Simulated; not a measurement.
# MnNaCs2Br6, PBEsol +U: a self-consistent calculation at fixed positions

Program: an electronic-structure code (development build), plane waves with its own PAW datasets. The cell is a known structure type with other elements put in, at an estimated volume. It was generated, and needn't be a real material.

## Input

Lengths are in Å, energies in eV and positions fractional. Keys for the starting density, mixing and convergence are left out.

```yaml
crystal:
  lattice:
    - [0.0, 5.38297933, 5.38297933]
    - [5.38297933, 0.0, 5.38297933]
    - [5.38297933, 5.38297933, 0.0]
  atoms:
    - { symbol: Mn, position: [0.0, 0.0, 0.0], spin: 4.0 }
    - { symbol: Na, position: [0.5, 0.5, 0.5] }
    - { symbol: Cs, position: [0.25, 0.25, 0.25] }
    - { symbol: Cs, position: [0.75, 0.75, 0.75] }
    - { symbol: Br, position: [0.767509851, 0.232490149, 0.232490149] }
    - { symbol: Br, position: [0.232490149, 0.767509851, 0.767509851] }
    - { symbol: Br, position: [0.232490149, 0.767509851, 0.232490149] }
    - { symbol: Br, position: [0.767509851, 0.232490149, 0.767509851] }
    - { symbol: Br, position: [0.232490149, 0.232490149, 0.767509851] }
    - { symbol: Br, position: [0.767509851, 0.767509851, 0.232490149] }
kpoints:
  mp_grid: { grid: [3, 3, 3], shift: [0.0, 0.0, 0.0] }
magnetization:
  spin_polarized: true
scf:
  occupations: { method: fermi_dirac, width: 0.0366 }
hamiltonian:
  pseudopotentials: { kind: paw }
  xc: pbesol
  hubbard:
    projectors: all-electron-ortho-atomic
    sites: [{ species: Mn, l: d, u_eff: 5.51 }]
basis:
  ecutwfc: 420
```

## Result

- Free energy: -32946.1468 eV per cell, -3294.6147 eV per atom (its zero depends on the PAW datasets)
- Energy extrapolated to zero smearing: -32946.1344 eV per cell
- Valence electrons: 84
- k-points at the start of the run: 4
- Spin: collinear
- Total spin moment of the cell: about 4.0 μB

Electrons near each atom are the smooth valence density's integral over a sphere (radii in Å: Mn 1.40, Na 1.40, Cs 1.40, Br 1.40). The spheres may overlap, only waves up to 11 Å⁻¹ are summed, and the values aren't ionic charges. The spin moments are the program's own, from other spheres that don't overlap.

| Atom | Electrons | Spin moment, μB |
|---|---|---|
| Mn 1 | 14.18 | 4.20 |
| Na 2 | 8.27 | 0.00 |
| Cs 3 | 6.68 | 0.00 |
| Cs 4 | 6.68 | 0.00 |
| Br 5 | 6.10 | -0.07 |
| Br 6 | 6.10 | -0.07 |
| Br 7 | 6.10 | -0.07 |
| Br 8 | 6.10 | -0.07 |
| Br 9 | 6.10 | -0.07 |
| Br 10 | 6.10 | -0.07 |

Eigenvalues of the Hubbard occupation matrices (spin up; spin down):

- Mn 1 3d: 0.92 0.92 1.00 1.00 1.00; 0.04 0.04 0.04 0.15 0.15

Long-wave Fourier components of the smooth valence density, as its integral over the cell times exp(-iG·r), in electrons:

| h k l | d, Å | Re | Im |
|---|---|---|---|
| 0 0 1 | 6.216 | 9.09 | 0.00 |
| 0 1 0 | 6.216 | 9.09 | 0.00 |
| 1 0 0 | 6.216 | 9.09 | 0.00 |
| 1 1 1 | 6.216 | 9.09 | 0.00 |
| 0 1 1 | 5.383 | 19.5 | 0.00 |
| 1 0 1 | 5.383 | 19.5 | 0.00 |
| 1 1 0 | 5.383 | 19.5 | 0.00 |
| 0 1 -1 | 3.806 | 19.6 | 0.00 |
| 1 0 -1 | 3.806 | 19.6 | 0.00 |
| 1 1 2 | 3.806 | 19.6 | 0.00 |
| 1 -1 0 | 3.806 | 19.6 | 0.00 |
| 1 2 1 | 3.806 | 19.6 | 0.00 |
| 2 1 1 | 3.806 | 19.6 | 0.00 |
| 0 1 2 | 3.246 | 3.16 | 0.00 |

This state isn't known to be the ground state.
